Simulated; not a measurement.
# O6W2, PBEsol: a self-consistent calculation at fixed positions

Program: an electronic-structure code (development build), plane waves with its own PAW datasets. The cell is strained, with displaced atoms. It was generated, and needn't be a real material.

## Input

Lengths are in Å, energies in eV and positions fractional. Keys for the starting density, mixing and convergence are left out.

```yaml
crystal:
  lattice:
    - [5.65658014, 0.00229739, 0.00276253]
    - [0.00229739, 5.6493118, -0.02165032]
    - [0.0018614, -0.01458806, 3.80767704]
  atoms:
    - { symbol: O, position: [0.25039517, 0.25124407, 0.48444937] }
    - { symbol: O, position: [0.74884669, 0.75359355, 0.52691705] }
    - { symbol: W, position: [0.25721169, 0.25442099, 0.9368621] }
    - { symbol: W, position: [0.74904646, 0.74702526, 0.08506611] }
    - { symbol: O, position: [0.99625703, 0.00683639, 0.99615986] }
    - { symbol: O, position: [0.49664373, 0.00792893, 0.00288157] }
    - { symbol: O, position: [0.4956177, 0.50455459, 0.00690929] }
    - { symbol: O, position: [0.99657477, 0.50693031, 0.99476793] }
kpoints:
  mp_grid: { grid: [3, 3, 5], shift: [0.5, 0.5, 0.5] }
magnetization:
  spin_polarized: false
scf:
  occupations: { method: fermi_dirac }
  lower_state_search: "off"
hamiltonian:
  pseudopotentials: { kind: paw }
  xc: pbesol
basis:
  ecutwfc: 420
```

## Result

- Free energy: -23878.6902 eV per cell, -2984.8363 eV per atom (its zero depends on the PAW datasets)
- Energy extrapolated to zero smearing: -23878.6897 eV per cell
- Valence electrons: 64
- k-points at the start of the run: 23
- Spin: not polarised

Electrons near each atom are the smooth valence density's integral over a sphere (radii in Å: O 0.95, W 1.40). The spheres may overlap, only waves up to 11 Å⁻¹ are summed, and the values aren't ionic charges.

| Atom | Electrons |
|---|---|
| O 1 | 5.83 |
| O 2 | 5.87 |
| W 3 | 13.19 |
| W 4 | 13.23 |
| O 5 | 5.61 |
| O 6 | 5.64 |
| O 7 | 5.67 |
| O 8 | 5.64 |

Long-wave Fourier components of the smooth valence density, as its integral over the cell times exp(-iG·r), in electrons:

| h k l | d, Å | Re | Im |
|---|---|---|---|
| 1 0 0 | 5.657 | -0.59 | -0.03 |
| 0 1 0 | 5.649 | -0.40 | -0.14 |
| 1 1 0 | 3.999 | -28.2 | 0.73 |
| 1 -1 0 | 3.996 | 28.2 | -0.21 |
| 0 0 1 | 3.808 | 25.8 | -0.75 |
| 0 1 -1 | 3.169 | -5.94 | -0.59 |
| 1 0 1 | 3.160 | 5.22 | 0.01 |
| 1 0 -1 | 3.157 | -5.83 | -0.84 |
| 0 1 1 | 3.146 | 5.15 | -0.40 |
| 2 0 0 | 2.828 | -4.66 | 1.33 |
| 0 2 0 | 2.825 | -4.70 | -1.07 |
| 1 -1 1 | 2.765 | 3.11 | -1.07 |
| 1 1 -1 | 2.764 | -2.83 | -0.05 |
| 1 1 1 | 2.751 | -3.34 | 0.68 |

This state isn't known to be the ground state.
